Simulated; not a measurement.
# Nb2Se2O8, a composed functional: a self-consistent calculation at fixed positions

Program: an electronic-structure code (development build), plane waves with its own PAW datasets. The cell is a known structure type with other elements put in, at an estimated volume. It was generated, and needn't be a real material.

## Input

Lengths are in Å, energies in eV and positions fractional. Keys for the starting density, mixing and convergence are left out.

```yaml
crystal:
  lattice:
    - [-6.864112, 0.0, 0.0]
    - [0.0, -3.433038, 3.064949]
    - [0.0, 3.433038, 3.064949]
  atoms:
    - { symbol: Nb, position: [0.25, 0.3476, 0.3476] }
    - { symbol: Nb, position: [0.75, 0.6524, 0.6524] }
    - { symbol: Se, position: [0.75, 0.15556, 0.15556] }
    - { symbol: Se, position: [0.25, 0.84444, 0.84444] }
    - { symbol: O, position: [0.75, 0.8463, 0.1861] }
    - { symbol: O, position: [0.75, 0.1861, 0.8463] }
    - { symbol: O, position: [0.25, 0.1537, 0.8139] }
    - { symbol: O, position: [0.25, 0.8139, 0.1537] }
    - { symbol: O, position: [0.9181, 0.2975, 0.2975] }
    - { symbol: O, position: [0.5819, 0.2975, 0.2975] }
    - { symbol: O, position: [0.4181, 0.7025, 0.7025] }
    - { symbol: O, position: [0.0819, 0.7025, 0.7025] }
kpoints:
  mp_grid: { grid: [3, 4, 4], shift: [0.0, 0.0, 0.0] }
magnetization:
  spin_polarized: false
scf:
  occupations: { method: tetrahedron }
  lower_state_search: "off"
hamiltonian:
  pseudopotentials: { kind: paw }
  xc: { exchange: { pbe: 0.61, rpw86: 0.39 }, correlation: lyp }
basis:
  ecutwfc: 420
```

## Result

- Free energy: -24630.7493 eV per cell, -2052.5624 eV per atom (its zero depends on the PAW datasets)
- Valence electrons: 106
- k-points at the start of the run: 14
- Spin: not polarised

Electrons near each atom are the smooth valence density's integral over a sphere (radii in Å: Nb 1.40, Se 1.40, O 0.95). The spheres may overlap, only waves up to 11 Å⁻¹ are summed, and the values aren't ionic charges.

| Atom | Electrons |
|---|---|
| Nb 1 | 11.12 |
| Nb 2 | 11.12 |
| Se 3 | 22.46 |
| Se 4 | 22.46 |
| O 5 | 6.21 |
| O 6 | 6.21 |
| O 7 | 6.21 |
| O 8 | 6.21 |
| O 9 | 6.24 |
| O 10 | 6.24 |
| O 11 | 6.24 |
| O 12 | 6.24 |

Long-wave Fourier components of the smooth valence density, as its integral over the cell times exp(-iG·r), in electrons:

| h k l | d, Å | Re | Im |
|---|---|---|---|
| 0 0 1 | 4.573 | 7.40 | 0.00 |
| 0 1 0 | 4.573 | 7.40 | 0.00 |
| 1 0 1 | 3.806 | 16.5 | 0.00 |
| 1 0 -1 | 3.806 | -16.5 | 0.00 |
| 1 1 0 | 3.806 | 16.5 | 0.00 |
| 1 -1 0 | 3.806 | -16.5 | 0.00 |
| 0 1 -1 | 3.433 | 46.9 | 0.00 |
| 2 0 0 | 3.432 | -47.3 | 0.00 |
| 0 1 1 | 3.065 | -10.0 | 0.00 |
| 1 1 1 | 2.799 | 29.5 | 0.00 |
| 1 -1 -1 | 2.799 | -29.5 | 0.00 |
| 2 1 0 | 2.745 | -14.8 | 0.00 |
| 2 -1 0 | 2.745 | -14.8 | 0.00 |
| 2 0 1 | 2.745 | -14.8 | 0.00 |

This state isn't known to be the ground state.
